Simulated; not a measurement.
# NaMg2Sb2, PBE: a self-consistent calculation at fixed positions

Program: an electronic-structure code (development build), plane waves with its own PAW datasets. The cell is a known structure type with other elements put in, at an estimated volume. It was generated, and needn't be a real material.

## Input

Lengths are in Å, energies in eV and positions fractional. Keys for the starting density, mixing and convergence are left out.

```yaml
crystal:
  lattice:
    - [4.606093, 0.0, 0.0]
    - [-2.303046, 3.988995, 0.0]
    - [0.0, 0.0, 7.492314]
  atoms:
    - { symbol: Na, position: [0.0, 0.0, 0.0] }
    - { symbol: Mg, position: [0.3333, 0.6667, 0.6315] }
    - { symbol: Mg, position: [0.6667, 0.3333, 0.3685] }
    - { symbol: Sb, position: [0.3333, 0.6667, 0.246] }
    - { symbol: Sb, position: [0.6667, 0.3333, 0.754] }
kpoints:
  mp_grid: { grid: [5, 5, 3], shift: [0.0, 0.0, 0.0] }
magnetization:
  spin_polarized: false
scf:
  occupations: { method: fermi_dirac, width: 0.038 }
  lower_state_search: "off"
hamiltonian:
  pseudopotentials: { kind: paw }
  xc: pbe
basis:
  ecutwfc: 420
```

## Result

- Free energy: -18304.6661 eV per cell, -3660.9332 eV per atom (its zero depends on the PAW datasets)
- Energy extrapolated to zero smearing: -18304.6565 eV per cell
- Valence electrons: 59
- k-points at the start of the run: 24
- Spin: not polarised

Electrons near each atom are the smooth valence density's integral over a sphere (radii in Å: Na 1.40, Mg 1.40, Sb 1.40). The spheres may overlap, only waves up to 11 Å⁻¹ are summed, and the values aren't ionic charges.

| Atom | Electrons |
|---|---|
| Na 1 | 8.27 |
| Mg 2 | 8.94 |
| Mg 3 | 8.94 |
| Sb 4 | 13.20 |
| Sb 5 | 13.20 |

Long-wave Fourier components of the smooth valence density, as its integral over the cell times exp(-iG·r), in electrons:

| h k l | d, Å | Re | Im |
|---|---|---|---|
| 0 0 1 | 7.492 | -3.44 | 0.00 |
| 0 1 0 | 3.989 | -11.5 | 0.00 |
| 1 0 0 | 3.989 | -11.5 | 0.00 |
| 1 -1 0 | 3.989 | -11.5 | 0.00 |
| 0 0 2 | 3.746 | -15.0 | 0.00 |
| 0 1 1 | 3.521 | 19.7 | 0.00 |
| 0 1 -1 | 3.521 | 4.08 | 0.00 |
| 1 0 1 | 3.521 | 4.08 | 0.00 |
| 1 0 -1 | 3.521 | 19.7 | 0.00 |
| 1 -1 1 | 3.521 | 19.7 | 0.00 |
| 1 -1 -1 | 3.521 | 4.08 | 0.00 |
| 0 1 2 | 2.731 | 27.4 | 0.00 |
| 0 1 -2 | 2.731 | 2.68 | 0.00 |
| 1 0 2 | 2.731 | 2.68 | 0.00 |

This state isn't known to be the ground state.
